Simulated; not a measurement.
# O4Na4Cu4, a composed functional: a self-consistent calculation at fixed positions

Program: an electronic-structure code (development build), plane waves with its own PAW datasets. The cell matches entry 1527531 of the Crystallography Open Database, at 1.030 times its volume per atom.

## Input

Lengths are in Å, energies in eV and positions fractional. Keys for the starting density, mixing and convergence are left out.

```yaml
crystal:
  lattice:
    - [-4.47825767, 4.47825767, 2.3577749]
    - [4.47825767, -4.47825767, 2.3577749]
    - [4.47825767, 4.47825767, -2.3577749]
  atoms:
    - { symbol: O, position: [0.75, 0.93, 0.18] }
    - { symbol: O, position: [0.07, 0.25, 0.82] }
    - { symbol: O, position: [0.75, 0.57, 0.82] }
    - { symbol: O, position: [0.43, 0.25, 0.18] }
    - { symbol: Na, position: [0.25, 0.43, 0.18] }
    - { symbol: Na, position: [0.57, 0.75, 0.82] }
    - { symbol: Na, position: [0.25, 0.07, 0.82] }
    - { symbol: Na, position: [0.93, 0.75, 0.18] }
    - { symbol: Cu, position: [0.897, 0.1, 0.497] }
    - { symbol: Cu, position: [0.9, 0.397, 0.797] }
    - { symbol: Cu, position: [0.603, 0.4, 0.503] }
    - { symbol: Cu, position: [0.6, 0.103, 0.203] }
kpoints:
  mp_grid: { grid: [4, 4, 3], shift: [0.5, 0.5, 0.0] }
magnetization:
  spin_polarized: true
scf:
  occupations: { method: fermi_dirac }
hamiltonian:
  pseudopotentials: { kind: paw }
  xc:
    exchange: { pbe: { weight: 1.0, kappa: 0.966, mu: 0.1787 } }
    correlation: { pbe: 1.0 }
basis:
  ecutwfc: 420
```

## Result

- Free energy: -34622.4310 eV per cell, -2885.2026 eV per atom (its zero depends on the PAW datasets)
- Energy extrapolated to zero smearing: -34622.4306 eV per cell
- Valence electrons: 136
- k-points at the start of the run: 24
- Spin: collinear, with every site's spin moment under 0.01 μB

Electrons near each atom are the smooth valence density's integral over a sphere (radii in Å: O 0.95, Na 1.40, Cu 1.40). The spheres may overlap, only waves up to 11 Å⁻¹ are summed, and the values aren't ionic charges.

| Atom | Electrons |
|---|---|
| O 1 | 5.56 |
| O 2 | 5.56 |
| O 3 | 5.56 |
| O 4 | 5.56 |
| Na 5 | 8.49 |
| Na 6 | 8.49 |
| Na 7 | 8.49 |
| Na 8 | 8.49 |
| Cu 9 | 18.46 |
| Cu 10 | 18.46 |
| Cu 11 | 18.46 |
| Cu 12 | 18.46 |

Long-wave Fourier components of the smooth valence density, as the integral over the cell of the density times exp(-iG·r), in electrons:

| h k l | d, Å | Re | Im |
|---|---|---|---|
| 0 0 1 | 6.333 | -1.28 | 0.00 |
| 1 -1 0 | 6.333 | -1.28 | 0.00 |
| 1 -1 1 | 4.478 | -9.81 | 0.00 |
| 1 -1 -1 | 4.478 | -9.81 | 0.00 |
| 0 1 -1 | 4.173 | 0.00 | 36.5 |
| 1 0 0 | 4.173 | 0.00 | 36.5 |
| 1 0 -1 | 4.173 | 0.00 | -36.5 |
| 0 1 0 | 4.173 | 0.00 | -36.5 |
| 0 0 2 | 3.167 | -24.1 | 0.00 |
| 2 -2 0 | 3.167 | -24.1 | 0.00 |
| 0 1 -2 | 3.053 | 0.00 | 4.89 |
| 1 0 1 | 3.053 | 0.00 | 4.89 |
| 1 0 -2 | 3.053 | 0.00 | -6.03 |
| 2 -1 0 | 3.053 | 0.00 | 6.03 |

This state isn't known to be the ground state.
